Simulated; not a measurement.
# N4P2Li2, PBE: a self-consistent calculation at fixed positions

Program: an electronic-structure code (development build), plane waves with its own PAW datasets. The cell is strained, with displaced atoms. It was generated, and needn't be a real material.

## Input

Lengths are in Å, energies in eV and positions fractional. Keys for the starting density, mixing and convergence are left out.

```yaml
crystal:
  lattice:
    - [-0.000858, 4.499924, -0.004364]
    - [4.484734, -0.000858, -0.011921]
    - [2.251212, 2.252927, -3.498387]
  atoms:
    - { symbol: "N", position: [0.383284, 0.301481, 0.7354] }
    - { symbol: "N", position: [0.700673, 0.12721, 0.255485] }
    - { symbol: "N", position: [0.874749, 0.958747, 0.740603] }
    - { symbol: "N", position: [0.04645, 0.630803, 0.246674] }
    - { symbol: P, position: [0.015401, 0.001497, 0.995935] }
    - { symbol: P, position: [0.756712, 0.254939, 0.494201] }
    - { symbol: Li, position: [0.499792, 0.503649, 0.997909] }
    - { symbol: Li, position: [0.254181, 0.74454, 0.497895] }
kpoints:
  mp_grid: { grid: [5, 5, 5], shift: [0.0, 0.5, 0.5] }
magnetization:
  spin_polarized: false
scf:
  occupations: { method: fermi_dirac }
  lower_state_search: "off"
hamiltonian:
  pseudopotentials: { kind: paw }
  xc: pbe
basis:
  ecutwfc: 420
```

## Result

- Free energy: -3462.5883 eV per cell, -432.8235 eV per atom (its zero depends on the PAW datasets)
- Energy extrapolated to zero smearing: -3462.5883 eV per cell
- Valence electrons: 36
- k-points at the start of the run: 63
- Spin: not polarised

Electrons near each atom are the smooth valence density's integral over a sphere (radii in Å: N 1.02, P 1.39, Li 1.40). The spheres may overlap, only waves up to 11 Å⁻¹ are summed, and the values aren't ionic charges.

| Atom | Electrons |
|---|---|
| N 1 | 5.48 |
| N 2 | 5.38 |
| N 3 | 5.39 |
| N 4 | 5.51 |
| P 5 | 7.88 |
| P 6 | 8.34 |
| Li 7 | 3.46 |
| Li 8 | 3.50 |

Long-wave Fourier components of the smooth valence density, as the integral over the cell of the density times exp(-iG·r), in electrons:

| h k l | d, Å | Re | Im |
|---|---|---|---|
| 1 0 1 | 3.785 | 2.98 | -3.29 |
| 0 1 1 | 3.782 | 2.87 | 3.30 |
| 1 0 0 | 3.779 | 2.73 | 2.85 |
| 0 1 0 | 3.764 | 2.76 | -2.92 |
| 0 0 1 | 3.490 | -0.65 | -0.04 |
| 1 -1 0 | 3.177 | -0.10 | -0.15 |
| 1 1 1 | 3.176 | -0.07 | -0.42 |
| 1 1 2 | 2.355 | 5.24 | -9.73 |
| 1 -1 -1 | 2.352 | 4.77 | -10.0 |
| 1 -1 1 | 2.347 | 4.29 | 9.62 |
| 1 1 0 | 2.343 | 5.19 | 9.75 |
| 2 0 1 | 2.250 | -3.49 | -0.39 |
| 0 2 1 | 2.242 | -3.44 | 0.34 |
| 0 1 2 | 2.070 | -2.85 | 2.72 |

This state isn't known to be the ground state.
